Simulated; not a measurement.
# Mn2Cr4S8, a composed functional: a self-consistent calculation at fixed positions

Program: an electronic-structure code (development build), plane waves with its own PAW datasets. The cell is a slab in vacuum. It was generated, and needn't be a real material.

## Input

Lengths are in Å, energies in eV and positions fractional. Keys for the starting density, mixing and convergence are left out.

```yaml
crystal:
  lattice:
    - [7.373191, 0.0, 0.0]
    - [3.643419, 6.405262, 0.0]
    - [0.0, 0.0, 22.22148872]
  atoms:
    - { symbol: Mn, position: [0.013414, 0.001669, 0.38251263] }
    - { symbol: Mn, position: [0.354365, 0.338236, 0.44464145] }
    - { symbol: Cr, position: [0.839912, 0.884336, 0.55464921] }
    - { symbol: Cr, position: [0.702264, 0.701807, 0.41604881] }
    - { symbol: Cr, position: [0.864217, 0.338021, 0.54971053] }
    - { symbol: Cr, position: [0.381936, 0.859016, 0.53897516] }
    - { symbol: S, position: [0.500023, 0.543969, 0.47399987] }
    - { symbol: S, position: [0.991969, 0.077206, 0.49316783] }
    - { symbol: S, position: [0.533114, 0.951353, 0.48096281] }
    - { symbol: S, position: [0.732819, 0.146337, 0.61748737] }
    - { symbol: S, position: [0.698102, 0.658093, 0.59959186] }
    - { symbol: S, position: [0.190575, 0.15382, 0.61202928] }
    - { symbol: S, position: [0.973831, 0.605554, 0.47771344] }
    - { symbol: S, position: [0.16625, 0.735683, 0.60972347] }
kpoints:
  mp_grid: { grid: [3, 3, 1], shift: [0.5, 0.0, 0.0] }
magnetization:
  spin_polarized: false
scf:
  occupations: { method: fermi_dirac }
  lower_state_search: "off"
hamiltonian:
  pseudopotentials: { kind: paw }
  xc: { exchange: r2scan, correlation: pbe }
efield:
  axis: 3
  dipole_correction: true
basis:
  ecutwfc: 500
```

## Result

- Free energy: -28568.0393 eV per cell, -2040.5742 eV per atom (its zero depends on the PAW datasets)
- Energy extrapolated to zero smearing: -28567.6671 eV per cell
- Valence electrons: 134
- k-points at the start of the run: 5
- Spin: not polarised

Electrons near each atom are the smooth valence density's integral over a sphere (radii in Å: Mn 1.40, Cr 1.40, S 1.32). The spheres may overlap, only waves up to 11 Å⁻¹ are summed, and the values aren't ionic charges.

| Atom | Electrons |
|---|---|
| Mn 1 | 13.77 |
| Mn 2 | 13.93 |
| Cr 3 | 13.25 |
| Cr 4 | 13.23 |
| Cr 5 | 13.30 |
| Cr 6 | 13.42 |
| S 7 | 5.29 |
| S 8 | 5.47 |
| S 9 | 5.72 |
| S 10 | 5.19 |
| S 11 | 5.27 |
| S 12 | 5.05 |
| S 13 | 5.36 |
| S 14 | 5.05 |

Long-wave Fourier components of the smooth valence density, as the integral over the cell of the density times exp(-iG·r), in electrons:

| h k l | d, Å | Re | Im |
|---|---|---|---|
| 0 0 1 | 22.221 | -118 | 2.69 |
| 0 0 2 | 11.111 | 78.6 | -4.40 |
| 0 0 3 | 7.407 | -32.1 | 5.16 |
| 1 0 0 | 6.409 | 9.50 | 14.4 |
| 0 1 0 | 6.405 | 16.5 | 12.4 |
| 1 1 0 | 6.372 | 2.65 | -11.0 |
| 1 0 1 | 6.158 | -8.71 | -12.6 |
| 1 0 -1 | 6.158 | -3.08 | -12.8 |
| 0 1 1 | 6.155 | -12.0 | -10.4 |
| 0 1 -1 | 6.155 | -13.1 | -11.9 |
| 1 1 1 | 6.125 | 3.12 | 9.98 |
| 1 1 -1 | 6.125 | -3.41 | 9.96 |
| 0 0 4 | 5.555 | -4.24 | -5.99 |
| 1 0 2 | 5.552 | 3.04 | 5.20 |

This state isn't known to be the ground state. Spin polarisation was switched off, and a magnetic state may lie much lower.
